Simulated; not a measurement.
# NbO2V, LC-ωPBE: a self-consistent calculation at fixed positions

Program: an electronic-structure code (development build), plane waves with its own PAW datasets. The cell is a known structure type with other elements put in, at an estimated volume. It was generated, and needn't be a real material.

## Input

Lengths are in Å, energies in eV and positions fractional. Keys for the starting density, mixing and convergence are left out.

```yaml
crystal:
  lattice:
    - [2.904539, 0.0, 0.0]
    - [-1.452269, 2.515411, 0.0]
    - [-1.452269, 0.83847, 5.041171]
  atoms:
    - { symbol: Nb, position: [0.5, 0.5, 0.5], spin: 1.0 }
    - { symbol: O, position: [0.2418, 0.7582, 0.7254] }
    - { symbol: O, position: [0.7582, 0.2418, 0.2746] }
    - { symbol: V, position: [0.0, 0.0, 0.0], spin: -2.0 }
kpoints:
  mp_grid: { grid: [7, 7, 4], shift: [0, 0, 0] }
magnetization:
  spin_polarized: true
scf:
  occupations: { method: fermi_dirac, width: 0.019 }
hamiltonian:
  pseudopotentials: { kind: paw }
  xc: lc_wpbe
basis:
  ecutwfc: 420
```

## Result

- Free energy: -8598.8031 eV per cell, -2149.7008 eV per atom (its zero depends on the PAW datasets)
- Energy extrapolated to zero smearing: -8598.8031 eV per cell
- Valence electrons: 38
- k-points at the start of the run: 60
- Spin: collinear
- Total spin moment of the cell: about -2.1 μB

Electrons near each atom are the smooth valence density's integral over a sphere (radii in Å: Nb 1.40, O 0.95, V 1.40). The spheres may overlap, only waves up to 11 Å⁻¹ are summed, and the values aren't ionic charges. The spin moments are the program's own, from other spheres that don't overlap.

| Atom | Electrons | Spin moment, μB |
|---|---|---|
| Nb 1 | 12.56 | 0.22 |
| O 2 | 5.98 | -0.02 |
| O 3 | 5.98 | -0.02 |
| V 4 | 12.47 | -2.10 |

Long-wave Fourier components of the smooth valence density, as its integral over the cell times exp(-iG·r), in electrons:

| h k l | d, Å | Re | Im |
|---|---|---|---|
| 0 0 1 | 5.041 | -0.93 | 0.00 |
| 0 0 2 | 2.521 | 5.43 | 0.00 |
| 0 1 0 | 2.481 | 2.21 | 0.00 |
| 1 0 0 | 2.481 | 2.21 | 0.00 |
| 1 -1 -1 | 2.481 | 2.26 | 0.00 |
| 1 0 -1 | 2.387 | 4.69 | 0.00 |
| 0 1 1 | 2.387 | 4.69 | 0.00 |
| 1 -1 0 | 2.387 | 4.61 | 0.00 |
| 0 1 -1 | 2.094 | 16.5 | 0.00 |
| 1 0 1 | 2.094 | 16.5 | 0.00 |
| 1 -1 -2 | 2.094 | 16.5 | 0.00 |
| 0 1 2 | 1.934 | 3.52 | 0.00 |
| 1 0 -2 | 1.934 | 3.52 | 0.00 |
| 1 -1 1 | 1.934 | 3.65 | 0.00 |

A later search on this cell and these settings reached a lower state, so the state above isn't the ground state. A hybrid can settle in a wrong state on a partly filled d or f shell, so these values are doubtful.
